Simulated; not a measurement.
# CoSe, PBE +U: a self-consistent calculation at fixed positions

Program: an electronic-structure code (development build), plane waves with its own PAW datasets. The cell is a known structure type with other elements put in, at an estimated volume. It was generated, and needn't be a real material.

## Input

Lengths are in Å, energies in eV and positions fractional. Keys for the starting density, mixing and convergence are left out.

```yaml
crystal:
  lattice:
    - [0.0, 2.82902861, 2.82902861]
    - [2.82902861, 0.0, 2.82902861]
    - [2.82902861, 2.82902861, 0.0]
  atoms:
    - { symbol: Co, position: [0.0, 0.0, 0.0], spin: 3.0 }
    - { symbol: Se, position: [0.25, 0.25, 0.25] }
kpoints:
  mp_grid: { grid: [6, 6, 6], shift: [0.0, 0.0, 0.0] }
magnetization:
  spin_polarized: true
scf:
  occupations: { method: fermi_dirac }
hamiltonian:
  pseudopotentials: { kind: paw }
  xc: pbe
  hubbard:
    projectors: all-electron-ortho-atomic
    sites: [{ species: Co, l: d, u_eff: 6.2 }]
basis:
  ecutwfc: 420
```

## Result

- Free energy: -10593.5156 eV per cell, -5296.7578 eV per atom (its zero depends on the PAW datasets)
- Energy extrapolated to zero smearing: -10593.5154 eV per cell
- Valence electrons: 33
- k-points at the start of the run: 16
- Spin: collinear
- Total spin moment of the cell: about 3.0 μB

Electrons near each atom are the smooth valence density's integral over a sphere (radii in Å: Co 1.39, Se 1.40). The spheres may overlap, only waves up to 11 Å⁻¹ are summed, and the values aren't ionic charges. The spin moments are the program's own, from other spheres that don't overlap.

| Atom | Electrons | Spin moment, μB |
|---|---|---|
| Co 1 | 16.12 | 2.66 |
| Se 2 | 15.21 | 0.07 |

Eigenvalues of the Hubbard occupation matrices (spin up; spin down):

- Co 1 3d: 1.00 1.00 1.00 1.00 1.00; 0.10 0.10 0.10 0.99 0.99

Long-wave Fourier components of the smooth valence density, as the integral over the cell of the density times exp(-iG·r), in electrons:

| h k l | d, Å | Re | Im |
|---|---|---|---|
| 0 0 1 | 3.267 | 12.9 | -11.5 |
| 0 1 0 | 3.267 | 12.9 | -11.5 |
| 1 0 0 | 3.267 | 12.9 | -11.5 |
| 1 1 1 | 3.267 | 12.9 | 11.5 |
| 0 1 1 | 2.829 | 1.58 | 0.00 |
| 1 0 1 | 2.829 | 1.58 | 0.00 |
| 1 1 0 | 2.829 | 1.58 | 0.00 |
| 0 1 -1 | 2.000 | 17.3 | 0.00 |
| 1 0 -1 | 2.000 | 17.3 | 0.00 |
| 1 1 2 | 2.000 | 17.3 | 0.00 |
| 1 2 1 | 2.000 | 17.3 | 0.00 |
| 1 -1 0 | 2.000 | 17.3 | 0.00 |
| 2 1 1 | 2.000 | 17.3 | 0.00 |
| 0 1 2 | 1.706 | 8.22 | 6.49 |

This state isn't known to be the ground state.
